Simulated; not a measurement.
# Re2Sn2O8, a composed functional: a self-consistent calculation at fixed positions

Program: an electronic-structure code (development build), plane waves with its own PAW datasets. The cell is a known structure type with other elements put in, at an estimated volume. It was generated, and needn't be a real material.

## Input

Lengths are in Å, energies in eV and positions fractional. Keys for the starting density, mixing and convergence are left out.

```yaml
crystal:
  lattice:
    - [0.0, 5.46776968, 0.0]
    - [5.46776968, 0.0, 0.0]
    - [2.73388484, 2.73388484, -6.00127554]
  atoms:
    - { symbol: Re, position: [0.375, 0.125, 0.75] }
    - { symbol: Re, position: [0.625, 0.875, 0.25] }
    - { symbol: Sn, position: [0.125, 0.375, 0.25] }
    - { symbol: Sn, position: [0.875, 0.625, 0.75] }
    - { symbol: O, position: [0.42408, 0.27248, 0.91624] }
    - { symbol: O, position: [0.77248, 0.65968, 0.41624] }
    - { symbol: O, position: [0.15968, 0.81128, 0.91624] }
    - { symbol: O, position: [0.31128, 0.92408, 0.41624] }
    - { symbol: O, position: [0.57592, 0.72752, 0.08376] }
    - { symbol: O, position: [0.22752, 0.34032, 0.58376] }
    - { symbol: O, position: [0.84032, 0.18872, 0.08376] }
    - { symbol: O, position: [0.68872, 0.07592, 0.58376] }
kpoints:
  mp_grid: { grid: [4, 4, 3], shift: [0.0, 0.0, 0.0] }
magnetization:
  spin_polarized: false
scf:
  occupations: { method: fermi_dirac }
  lower_state_search: "off"
hamiltonian:
  pseudopotentials: { kind: paw }
  xc:
    exchange: { pbe: { weight: 1.0, kappa: 0.485, mu: 0.1611 } }
    correlation: pbesol
basis:
  ecutwfc: 420
```

## Result

- Free energy: -38027.0965 eV per cell, -3168.9247 eV per atom (its zero depends on the PAW datasets)
- Energy extrapolated to zero smearing: -38026.9980 eV per cell
- Valence electrons: 106
- k-points at the start of the run: 26
- Spin: not polarised

Electrons near each atom are the smooth valence density's integral over a sphere (radii in Å: Re 1.40, Sn 1.40, O 0.95). The spheres may overlap, only waves up to 11 Å⁻¹ are summed, and the values aren't ionic charges.

| Atom | Electrons |
|---|---|
| Re 1 | 15.37 |
| Re 2 | 15.37 |
| Sn 3 | 11.88 |
| Sn 4 | 11.88 |
| O 5 | 5.72 |
| O 6 | 5.72 |
| O 7 | 5.72 |
| O 8 | 5.72 |
| O 9 | 5.72 |
| O 10 | 5.72 |
| O 11 | 5.72 |
| O 12 | 5.72 |

Long-wave Fourier components of the smooth valence density, as its integral over the cell times exp(-iG·r), in electrons:

| h k l | d, Å | Re | Im |
|---|---|---|---|
| 0 1 0 | 4.976 | 7.08 | 0.00 |
| 0 1 1 | 4.976 | 7.08 | 0.00 |
| 1 0 0 | 4.976 | -7.08 | 0.00 |
| 1 0 1 | 4.976 | 7.08 | 0.00 |
| 1 1 0 | 3.250 | -36.0 | 0.00 |
| 1 1 2 | 3.250 | 36.0 | 0.00 |
| 1 -1 1 | 3.250 | 36.0 | 0.00 |
| 1 -1 -1 | 3.250 | -36.0 | 0.00 |
| 0 1 2 | 3.229 | -7.32 | 0.00 |
| 0 1 -1 | 3.229 | -7.32 | 0.00 |
| 1 0 2 | 3.229 | 7.32 | 0.00 |
| 1 0 -1 | 3.229 | -7.32 | 0.00 |
| 0 0 2 | 3.001 | -14.6 | 0.00 |
| 0 2 1 | 2.734 | 11.9 | 0.00 |

This state isn't known to be the ground state.
